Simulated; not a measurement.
# CuSeGd2, r2SCAN: a self-consistent calculation at fixed positions

Program: an electronic-structure code (development build), plane waves with its own PAW datasets. The system is an isolated atom, molecule or cluster in a periodic box.

## Input

Lengths are in Å, energies in eV and positions fractional. Keys for the starting density, mixing and convergence are left out.

```yaml
crystal:
  lattice:
    - [13.323067, 0.0, 0.0]
    - [0.0, 13.323067, 0.0]
    - [0.0, 0.0, 13.323067]
  atoms:
    - { symbol: Cu, position: [0.5, 0.606094875, 0.647136118] }
    - { symbol: Se, position: [0.5, 0.5, 0.5] }
    - { symbol: Gd, position: [0.346307977, 0.639207418, 0.451174105] }
    - { symbol: Gd, position: [0.653692023, 0.639207418, 0.451174105] }
kpoints:
  mp_grid: { grid: [1, 1, 1], shift: [0.0, 0.0, 0.0] }
magnetization:
  spin_polarized: false
scf:
  occupations: { method: fermi_dirac }
hamiltonian:
  pseudopotentials: { kind: paw }
  xc: r2scan
total_charge: -1
basis:
  ecutwfc: 500
```

## Result

- Free energy: -30784.0297 eV per cell, -7696.0074 eV per atom (its zero depends on the PAW datasets)
- Energy extrapolated to zero smearing: -30783.8586 eV per cell
- Valence electrons: 72
- k-points at the start of the run: 1
- Spin: not polarised

Electrons near each atom are the smooth valence density's integral over a sphere (radii in Å: Cu 1.40, Se 1.40, Gd 1.40). The spheres may overlap, only waves up to 11 Å⁻¹ are summed, and the values aren't ionic charges.

| Atom | Electrons |
|---|---|
| Cu 1 | 18.17 |
| Se 2 | 15.09 |
| Gd 3 | 15.78 |
| Gd 4 | 15.78 |

Long-wave Fourier components of the smooth valence density, as its integral over the cell times exp(-iG·r), in electrons:

| h k l | d, Å | Re | Im |
|---|---|---|---|
| 0 0 1 | 13.323 | -60.4 | 4.54 |
| 0 1 0 | 13.323 | -52.9 | 38.5 |
| 1 0 0 | 13.323 | -54.5 | 0.00 |
| 0 1 1 | 9.421 | 43.2 | -36.4 |
| 0 1 -1 | 9.421 | 46.1 | -26.1 |
| 1 0 1 | 9.421 | 44.8 | -9.12 |
| 1 0 -1 | 9.421 | 44.8 | 9.12 |
| 1 1 0 | 9.421 | 42.2 | -26.1 |
| 1 -1 0 | 9.421 | 42.2 | 26.1 |
| 1 1 1 | 7.692 | -30.1 | 28.0 |
| 1 1 -1 | 7.692 | -39.8 | 12.2 |
| 1 -1 1 | 7.692 | -39.8 | -12.2 |
| 1 -1 -1 | 7.692 | -30.1 | -28.0 |
| 0 0 2 | 6.662 | 35.2 | 0.70 |

This state isn't known to be the ground state.
